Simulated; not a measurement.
# B12, r2SCAN: a self-consistent calculation at fixed positions

Program: an electronic-structure code (development build), plane waves with its own PAW datasets. The cell is a slab in vacuum. It was generated, and needn't be a real material.

## Input

Lengths are in Å, energies in eV and positions fractional. Keys for the starting density, mixing and convergence are left out.

```yaml
crystal:
  lattice:
    - [5.185884, 0.0, 0.0]
    - [-2.459298, -4.391795, 0.0]
    - [0.0, 0.0, 20.06207976]
  atoms:
    - { symbol: B, position: [0.515287, 0.832256, 0.49832133] }
    - { symbol: B, position: [0.510454, 0.182424, 0.49973551] }
    - { symbol: B, position: [0.632901, 0.060837, 0.42775806] }
    - { symbol: B, position: [0.172171, 0.505644, 0.49653286] }
    - { symbol: B, position: [0.058053, 0.278358, 0.57054831] }
    - { symbol: B, position: [0.193602, 0.167377, 0.49442599] }
    - { symbol: B, position: [0.841423, 0.882469, 0.54150713] }
    - { symbol: B, position: [0.853815, 0.461844, 0.54399845] }
    - { symbol: B, position: [0.034793, 0.266325, 0.42368489] }
    - { symbol: B, position: [0.842855, 0.469623, 0.45206782] }
    - { symbol: B, position: [0.669846, 0.086864, 0.57631511] }
    - { symbol: B, position: [0.851017, 0.879616, 0.45348595] }
kpoints:
  mp_grid: { grid: [4, 4, 1], shift: [0.0, 0.5, 0.0] }
magnetization:
  spin_polarized: false
scf:
  occupations: { method: methfessel_paxton, width: 0.1127 }
  lower_state_search: "off"
hamiltonian:
  pseudopotentials: { kind: paw }
  xc: r2scan
efield:
  axis: 3
  dipole_correction: true
  amplitude: 0.052
basis:
  ecutwfc: 500
```

## Result

- Free energy: -1869.7110 eV per cell, -155.8093 eV per atom (its zero depends on the PAW datasets)
- Energy extrapolated to zero smearing: -1869.7107 eV per cell
- Valence electrons: 36
- k-points at the start of the run: 8
- Spin: not polarised

Electrons near each atom are the smooth valence density's integral over a sphere (radii in Å: B 1.15). The spheres may overlap, only waves up to 11 Å⁻¹ are summed, and the values aren't ionic charges.

| Atom | Electrons |
|---|---|
| B 1 | 3.44 |
| B 2 | 3.48 |
| B 3 | 3.06 |
| B 4 | 3.49 |
| B 5 | 3.06 |
| B 6 | 3.47 |
| B 7 | 3.17 |
| B 8 | 3.18 |
| B 9 | 3.04 |
| B 10 | 3.09 |
| B 11 | 3.01 |
| B 12 | 3.20 |

Long-wave Fourier components of the smooth valence density, as its integral over the cell times exp(-iG·r), in electrons:

| h k l | d, Å | Re | Im |
|---|---|---|---|
| 0 0 1 | 20.062 | -33.6 | -0.40 |
| 0 0 2 | 10.031 | 27.2 | 0.69 |
| 0 0 3 | 6.687 | -18.8 | -0.84 |
| 0 0 4 | 5.016 | 10.6 | 0.83 |
| 1 0 0 | 4.525 | 3.99 | 5.66 |
| 1 0 1 | 4.414 | -3.60 | -5.04 |
| 1 0 -1 | 4.414 | -3.48 | -4.99 |
| 1 -1 0 | 4.406 | -2.75 | 5.42 |
| 0 1 0 | 4.392 | 2.80 | -5.56 |
| 1 -1 1 | 4.303 | 2.36 | -4.92 |
| 1 -1 -1 | 4.303 | 2.50 | -4.73 |
| 0 1 1 | 4.290 | -2.39 | 4.90 |
| 0 1 -1 | 4.290 | -2.60 | 5.02 |
| 1 0 2 | 4.125 | 2.44 | 3.30 |

This state isn't known to be the ground state.
